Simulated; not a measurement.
# MnSnF6, PBE: a self-consistent calculation at fixed positions

Program: an electronic-structure code (development build), plane waves with its own PAW datasets. The cell is a known structure type with other elements put in, then strained and with its atoms displaced. It was generated, and needn't be a real material.

## Input

Lengths are in Å, energies in eV and positions fractional. Keys for the starting density, mixing and convergence are left out.

```yaml
crystal:
  lattice:
    - [2.644747, 4.529208, -0.018685]
    - [-2.628566, 4.519866, 0.053365]
    - [-2.697821, 1.521252, 4.716602]
  atoms:
    - { symbol: Mn, position: [0.976067, 0.011565, 0.980872] }
    - { symbol: Sn, position: [0.489383, 0.960278, 0.516648] }
    - { symbol: F, position: [0.260974, 0.884326, 0.746228] }
    - { symbol: F, position: [0.861069, 0.521728, 0.726549] }
    - { symbol: F, position: [0.655336, 0.122248, 0.777973] }
    - { symbol: F, position: [0.777136, 0.154365, 0.212774] }
    - { symbol: F, position: [0.067846, 0.590741, 0.216733] }
    - { symbol: F, position: [0.346021, 0.879369, 0.268186] }
kpoints:
  mp_grid: { grid: [4, 5, 4], shift: [0.5, 0.0, 0.5] }
magnetization:
  spin_polarized: true
  magnetic_field: 33.43
scf:
  occupations: { method: cold, width: 0.2256 }
hamiltonian:
  pseudopotentials: { kind: paw }
  xc: pbe
basis:
  ecutwfc: 420
```

## Result

- Free energy: -14772.8192 eV per cell, -1846.6024 eV per atom (its zero depends on the PAW datasets)
- Energy extrapolated to zero smearing: -14772.8133 eV per cell
- Valence electrons: 71
- k-points at the start of the run: 40
- Spin: collinear
- Total spin moment of the cell: about 3.9 μB

Electrons near each atom are the smooth valence density's integral over a sphere (radii in Å: Mn 1.40, Sn 1.40, F 0.96). The spheres may overlap, only waves up to 11 Å⁻¹ are summed, and the values aren't ionic charges. The spin moments are the program's own, from other spheres that don't overlap.

| Atom | Electrons | Spin moment, μB |
|---|---|---|
| Mn 1 | 15.94 | 2.89 |
| Sn 2 | 13.06 | 0.00 |
| F 3 | 6.82 | 0.03 |
| F 4 | 6.81 | 0.01 |
| F 5 | 6.79 | 0.06 |
| F 6 | 6.69 | 0.07 |
| F 7 | 6.76 | 0.06 |
| F 8 | 6.78 | 0.01 |

Long-wave Fourier components of the smooth valence density, as its integral over the cell times exp(-iG·r), in electrons:

| h k l | d, Å | Re | Im |
|---|---|---|---|
| 0 0 1 | 4.673 | 3.86 | 2.60 |
| 0 1 1 | 4.361 | 4.52 | -2.70 |
| 1 0 0 | 4.314 | 5.04 | 3.34 |
| 1 1 0 | 4.296 | 5.89 | -3.40 |
| 1 0 -1 | 3.859 | 26.5 | 6.66 |
| 1 1 1 | 3.815 | 26.1 | 5.49 |
| 0 1 0 | 3.768 | 26.0 | 4.48 |
| 0 1 2 | 2.814 | 12.5 | 2.90 |
| 1 1 -1 | 2.761 | 13.8 | 8.56 |
| 1 0 1 | 2.753 | 13.0 | 1.42 |
| 1 -1 -1 | 2.636 | 6.46 | -0.05 |
| 2 1 0 | 2.622 | 0.69 | 6.99 |
| 1 2 1 | 2.614 | 1.03 | 8.07 |
| 1 0 -2 | 2.410 | -1.41 | 0.96 |

This state isn't known to be the ground state.
